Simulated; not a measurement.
# Cd2Re4S8, r2SCAN +U: a self-consistent calculation at fixed positions

Program: an electronic-structure code (development build), plane waves with its own PAW datasets. The cell is a known structure type with other elements put in, then strained and with its atoms displaced. It was generated, and needn't be a real material.

## Input

Lengths are in Å, energies in eV and positions fractional. Keys for the starting density, mixing and convergence are left out.

```yaml
crystal:
  lattice:
    - [-0.11052, 5.218368, 5.320324]
    - [5.188695, -0.162613, 5.372417]
    - [4.905029, 4.986794, 0.121053]
  atoms:
    - { symbol: Cd, position: [0.998146, 0.996098, 0.994021] }
    - { symbol: Cd, position: [0.249188, 0.252721, 0.245262] }
    - { symbol: Re, position: [0.631, 0.616123, 0.630234] }
    - { symbol: Re, position: [0.120007, 0.616478, 0.641313] }
    - { symbol: Re, position: [0.611238, 0.624851, 0.132356] }
    - { symbol: Re, position: [0.630803, 0.122572, 0.620876] }
    - { symbol: S, position: [0.37259, 0.392212, 0.387095] }
    - { symbol: S, position: [0.406024, 0.870062, 0.860915] }
    - { symbol: S, position: [0.379063, 0.393811, 0.835813] }
    - { symbol: S, position: [0.871443, 0.399014, 0.86076] }
    - { symbol: S, position: [0.83666, 0.385454, 0.388502] }
    - { symbol: S, position: [0.863831, 0.86062, 0.868176] }
    - { symbol: S, position: [0.385931, 0.841491, 0.387484] }
    - { symbol: S, position: [0.866723, 0.858373, 0.408445] }
kpoints:
  mp_grid: { grid: [3, 3, 3], shift: [0.0, 0.5, 0.0] }
magnetization:
  spin_polarized: false
scf:
  occupations: { method: cold, width: 0.0179 }
  lower_state_search: "off"
hamiltonian:
  pseudopotentials: { kind: paw }
  xc: r2scan
  hubbard:
    projectors: all-electron-ortho-atomic
    sites: [{ species: Re, l: d, u_eff: 0.74 }]
basis:
  ecutwfc: 500
```

## Result

- Free energy: -67304.2945 eV per cell, -4807.4496 eV per atom (its zero depends on the PAW datasets)
- Energy extrapolated to zero smearing: -67304.2949 eV per cell
- Valence electrons: 148
- k-points at the start of the run: 14
- Spin: not polarised

Electrons near each atom are the smooth valence density's integral over a sphere (radii in Å: Cd 1.40, Re 1.40, S 1.32). The spheres may overlap, only waves up to 11 Å⁻¹ are summed, and the values aren't ionic charges.

| Atom | Electrons |
|---|---|
| Cd 1 | 18.96 |
| Cd 2 | 18.91 |
| Re 3 | 13.55 |
| Re 4 | 13.61 |
| Re 5 | 13.51 |
| Re 6 | 13.49 |
| S 7 | 5.52 |
| S 8 | 5.49 |
| S 9 | 5.59 |
| S 10 | 5.50 |
| S 11 | 5.52 |
| S 12 | 5.55 |
| S 13 | 5.47 |
| S 14 | 5.52 |

Eigenvalues of the Hubbard occupation matrices (for one spin):

- Re 3 5d: 0.38 0.44 0.52 0.73 0.86
- Re 4 5d: 0.39 0.43 0.53 0.72 0.86
- Re 5 5d: 0.38 0.42 0.60 0.67 0.86
- Re 6 5d: 0.38 0.42 0.52 0.71 0.90

Long-wave Fourier components of the smooth valence density, as its integral over the cell times exp(-iG·r), in electrons:

| h k l | d, Å | Re | Im |
|---|---|---|---|
| 0 1 0 | 6.185 | -4.43 | 2.82 |
| 1 0 0 | 6.102 | -2.20 | 2.75 |
| 1 1 1 | 5.923 | -2.78 | -1.97 |
| 0 0 1 | 5.742 | -2.09 | 4.34 |
| 1 1 0 | 5.283 | 0.25 | 0.99 |
| 1 0 1 | 5.172 | -0.18 | 0.28 |
| 0 1 1 | 5.089 | 0.49 | 0.67 |
| 1 -1 0 | 3.775 | 30.9 | 1.44 |
| 1 2 1 | 3.729 | 30.7 | 1.37 |
| 2 1 1 | 3.724 | 30.7 | 2.56 |
| 0 1 -1 | 3.668 | 30.5 | 1.08 |
| 1 0 -1 | 3.604 | 30.4 | -3.92 |
| 1 1 2 | 3.495 | 29.7 | 1.88 |
| 1 2 0 | 3.209 | 25.5 | 26.2 |

This state isn't known to be the ground state.
